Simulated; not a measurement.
# O7Be4TePt, a composed functional: a self-consistent calculation at fixed positions

Program: an electronic-structure code (development build), plane waves with its own PAW datasets. The cell is a crystal's, with a point defect. It was generated, and needn't be a real material.

## Input

Lengths are in Å, energies in eV and positions fractional. Keys for the starting density, mixing and convergence are left out.

```yaml
crystal:
  lattice:
    - [0.003831, 3.934088, 3.93054]
    - [3.934873, -0.013921, 3.948291]
    - [3.925291, 3.942258, -0.004339]
  atoms:
    - { symbol: O, position: [0.71587, 0.806871, 0.750359] }
    - { symbol: O, position: [0.765809, 0.234959, 0.254409] }
    - { symbol: O, position: [0.786152, 0.225075, 0.79526] }
    - { symbol: O, position: [0.285816, 0.765969, 0.731022] }
    - { symbol: O, position: [0.239902, 0.728675, 0.279744] }
    - { symbol: O, position: [0.754554, 0.757664, 0.258028] }
    - { symbol: O, position: [0.311727, 0.226259, 0.69665] }
    - { symbol: Be, position: [0.621683, 0.595077, 0.617701] }
    - { symbol: Be, position: [0.046002, 0.657271, 0.676599] }
    - { symbol: Be, position: [0.583072, 0.652966, 0.150273] }
    - { symbol: Be, position: [0.578276, 0.110584, 0.61164] }
    - { symbol: Te, position: [0.973767, 0.016294, 0.026759] }
    - { symbol: Pt, position: [0.186737, 0.175185, 0.343213] }
kpoints:
  mp_grid: { grid: [4, 4, 4], shift: [0.0, 0.0, 0.0] }
magnetization:
  spin_polarized: false
scf:
  occupations: { method: fermi_dirac }
  lower_state_search: "off"
hamiltonian:
  pseudopotentials: { kind: paw }
  xc: { exchange: b88, correlation: pbe }
basis:
  ecutwfc: 420
```

## Result

- Free energy: -23913.2615 eV per cell, -1839.4817 eV per atom (its zero depends on the PAW datasets)
- Energy extrapolated to zero smearing: -23913.1828 eV per cell
- Valence electrons: 84
- k-points at the start of the run: 36
- Spin: not polarised

Electrons near each atom are the smooth valence density's integral over a sphere (radii in Å: O 0.95, Be 1.31, Te 1.40, Pt 1.40). The spheres may overlap, only waves up to 11 Å⁻¹ are summed, and the values aren't ionic charges.

| Atom | Electrons |
|---|---|
| O 1 | 5.95 |
| O 2 | 5.94 |
| O 3 | 6.01 |
| O 4 | 5.76 |
| O 5 | 5.78 |
| O 6 | 5.86 |
| O 7 | 5.91 |
| Be 8 | 3.60 |
| Be 9 | 3.17 |
| Be 10 | 3.29 |
| Be 11 | 6.71 |
| Te 12 | 15.90 |
| Pt 13 | 16.81 |

Long-wave Fourier components of the smooth valence density, as its integral over the cell times exp(-iG·r), in electrons:

| h k l | d, Å | Re | Im |
|---|---|---|---|
| 0 1 0 | 4.563 | 21.4 | -7.34 |
| 0 0 1 | 4.549 | 0.16 | -7.53 |
| 1 1 1 | 4.542 | 9.84 | 5.21 |
| 1 0 0 | 4.536 | 13.5 | -4.41 |
| 1 0 1 | 3.945 | 3.80 | 2.56 |
| 1 1 0 | 3.942 | 6.90 | -8.10 |
| 0 1 1 | 3.928 | 2.09 | 1.08 |
| 0 1 -1 | 2.796 | 9.58 | 5.17 |
| 1 2 1 | 2.787 | 11.2 | 2.89 |
| 1 -1 0 | 2.786 | 13.4 | 4.80 |
| 1 1 2 | 2.782 | 14.3 | -0.89 |
| 2 1 1 | 2.781 | 12.6 | 8.99 |
| 1 0 -1 | 2.778 | 10.7 | 17.7 |
| 1 -1 1 | 2.383 | 0.67 | -2.37 |

This state isn't known to be the ground state.
